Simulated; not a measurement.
# Si4Ho2Cr4, PBE: a self-consistent calculation at fixed positions

Program: an electronic-structure code (development build), plane waves with its own PAW datasets. The cell is strained, with displaced atoms. It was generated, and needn't be a real material.

## Input

Lengths are in Å, energies in eV and positions fractional. Keys for the starting density, mixing and convergence are left out.

```yaml
crystal:
  lattice:
    - [0.004916, 7.592082, 0.190581]
    - [3.662702, 0.002458, 0.034979]
    - [1.784935, 1.769455, -5.318884]
  atoms:
    - { symbol: Si, position: [0.188444, 0.402738, 0.168877] }
    - { symbol: Si, position: [0.687978, 0.489187, 0.223463] }
    - { symbol: Si, position: [0.287085, 0.586596, 0.804878] }
    - { symbol: Si, position: [0.776758, 0.686616, 0.828505] }
    - { symbol: Ho, position: [4.2e-05, 0.001785, 0.977425] }
    - { symbol: Ho, position: [0.483849, 0.034875, 0.979905] }
    - { symbol: Cr, position: [0.361186, 0.234226, 0.489958] }
    - { symbol: Cr, position: [0.88484, 0.263073, 0.510389] }
    - { symbol: Cr, position: [0.139472, 0.793638, 0.456968] }
    - { symbol: Cr, position: [0.628285, 0.767679, 0.485713] }
kpoints:
  mp_grid: { grid: [3, 5, 4], shift: [0.5, 0.0, 0.5] }
magnetization:
  spin_polarized: false
scf:
  occupations: { method: fermi_dirac }
  lower_state_search: "off"
hamiltonian:
  pseudopotentials: { kind: paw }
  xc: pbe
basis:
  ecutwfc: 420
```

## Result

- Free energy: -38687.8298 eV per cell, -3868.7830 eV per atom (its zero depends on the PAW datasets)
- Energy extrapolated to zero smearing: -38687.1487 eV per cell
- Valence electrons: 114
- k-points at the start of the run: 30
- Spin: not polarised

Electrons near each atom are the smooth valence density's integral over a sphere (radii in Å: Si 1.40, Ho 1.40, Cr 1.40). The spheres may overlap, only waves up to 11 Å⁻¹ are summed, and the values aren't ionic charges.

| Atom | Electrons |
|---|---|
| Si 1 | 4.25 |
| Si 2 | 4.22 |
| Si 3 | 4.15 |
| Si 4 | 3.97 |
| Ho 5 | 19.29 |
| Ho 6 | 19.24 |
| Cr 7 | 13.59 |
| Cr 8 | 13.53 |
| Cr 9 | 13.66 |
| Cr 10 | 13.71 |

Long-wave Fourier components of the smooth valence density, as its integral over the cell times exp(-iG·r), in electrons:

| h k l | d, Å | Re | Im |
|---|---|---|---|
| 1 0 0 | 7.267 | 0.57 | -3.87 |
| 0 0 1 | 5.378 | -8.62 | 0.36 |
| 1 0 1 | 5.088 | -2.16 | -0.75 |
| 1 0 -1 | 3.824 | 1.96 | -0.58 |
| 2 0 0 | 3.633 | 21.7 | 1.92 |
| 2 0 1 | 3.523 | 22.9 | 6.63 |
| 0 1 0 | 3.486 | 28.8 | -2.44 |
| 0 1 1 | 3.448 | 24.6 | 1.72 |
| 1 -1 0 | 3.257 | 2.88 | -4.51 |
| 1 1 1 | 3.242 | 0.55 | 5.96 |
| 1 1 0 | 3.041 | -1.75 | -2.54 |
| 1 -1 -1 | 3.001 | 2.88 | -3.38 |
| 1 0 2 | 2.801 | 3.62 | -1.51 |
| 0 0 2 | 2.689 | 55.0 | 12.9 |

This state isn't known to be the ground state.
